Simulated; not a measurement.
# RbCsAg2Br4, a composed functional: a self-consistent calculation at fixed positions

Program: an electronic-structure code (development build), plane waves with its own PAW datasets. The cell is a crystal's, with a point defect. It was generated, and needn't be a real material.

## Input

Lengths are in Å, energies in eV and positions fractional. Keys for the starting density, mixing and convergence are left out.

```yaml
crystal:
  lattice:
    - [0.030529, 4.527627, -0.045905]
    - [9.881458, -2.197441, 0.049948]
    - [-0.01614, 0.059666, -5.949123]
  atoms:
    - { symbol: Rb, position: [0.565185, 0.155608, 0.746623] }
    - { symbol: Cs, position: [0.434366, 0.821498, 0.215541] }
    - { symbol: Ag, position: [0.233269, 0.398621, 0.243854] }
    - { symbol: Ag, position: [0.816966, 0.602215, 0.722655] }
    - { symbol: Br, position: [0.95021, 0.854277, 0.730273] }
    - { symbol: Br, position: [0.060508, 0.141303, 0.246069] }
    - { symbol: Br, position: [0.216323, 0.444166, 0.747947] }
    - { symbol: Br, position: [0.790873, 0.566683, 0.214321] }
kpoints:
  mp_grid: { grid: [4, 2, 3], shift: [0.0, 0.0, 0.0] }
magnetization:
  spin_polarized: false
scf:
  occupations: { method: gaussian, width: 0.051 }
  lower_state_search: "off"
hamiltonian:
  pseudopotentials: { kind: paw }
  xc: { exchange: { rpw86: 0.53, b88: 0.47 }, correlation: pbe }
total_charge: -1
basis:
  ecutwfc: 420
```

## Result

- Free energy: -35479.3526 eV per cell, -4434.9191 eV per atom (its zero depends on the PAW datasets)
- Energy extrapolated to zero smearing: -35479.3520 eV per cell
- Valence electrons: 85
- k-points at the start of the run: 14
- Spin: not polarised

Electrons near each atom are the smooth valence density's integral over a sphere (radii in Å: Rb 1.40, Cs 1.40, Ag 1.40, Br 1.40). The spheres may overlap, only waves up to 11 Å⁻¹ are summed, and the values aren't ionic charges.

| Atom | Electrons |
|---|---|
| Rb 1 | 7.45 |
| Cs 2 | 6.71 |
| Ag 3 | 18.00 |
| Ag 4 | 18.05 |
| Br 5 | 6.16 |
| Br 6 | 6.13 |
| Br 7 | 6.12 |
| Br 8 | 6.14 |

Long-wave Fourier components of the smooth valence density, as its integral over the cell times exp(-iG·r), in electrons:

| h k l | d, Å | Re | Im |
|---|---|---|---|
| 0 1 0 | 9.896 | -25.3 | 0.97 |
| 0 0 1 | 5.948 | -0.38 | 0.50 |
| 0 1 -1 | 5.111 | 14.0 | -1.90 |
| 0 1 1 | 5.085 | -12.2 | 0.07 |
| 0 2 0 | 4.948 | 8.31 | -2.06 |
| 1 0 0 | 4.426 | 8.93 | -1.32 |
| 1 -1 0 | 4.400 | 11.8 | -1.98 |
| 0 2 -1 | 3.814 | -22.8 | 1.77 |
| 0 2 1 | 3.793 | 21.9 | 3.16 |
| 1 1 0 | 3.756 | -25.6 | 4.70 |
| 1 -2 0 | 3.709 | -26.4 | 2.37 |
| 1 0 1 | 3.583 | -27.4 | 0.66 |
| 1 -1 1 | 3.573 | 26.6 | -2.76 |
| 1 0 -1 | 3.520 | 23.6 | -5.49 |

This state isn't known to be the ground state.
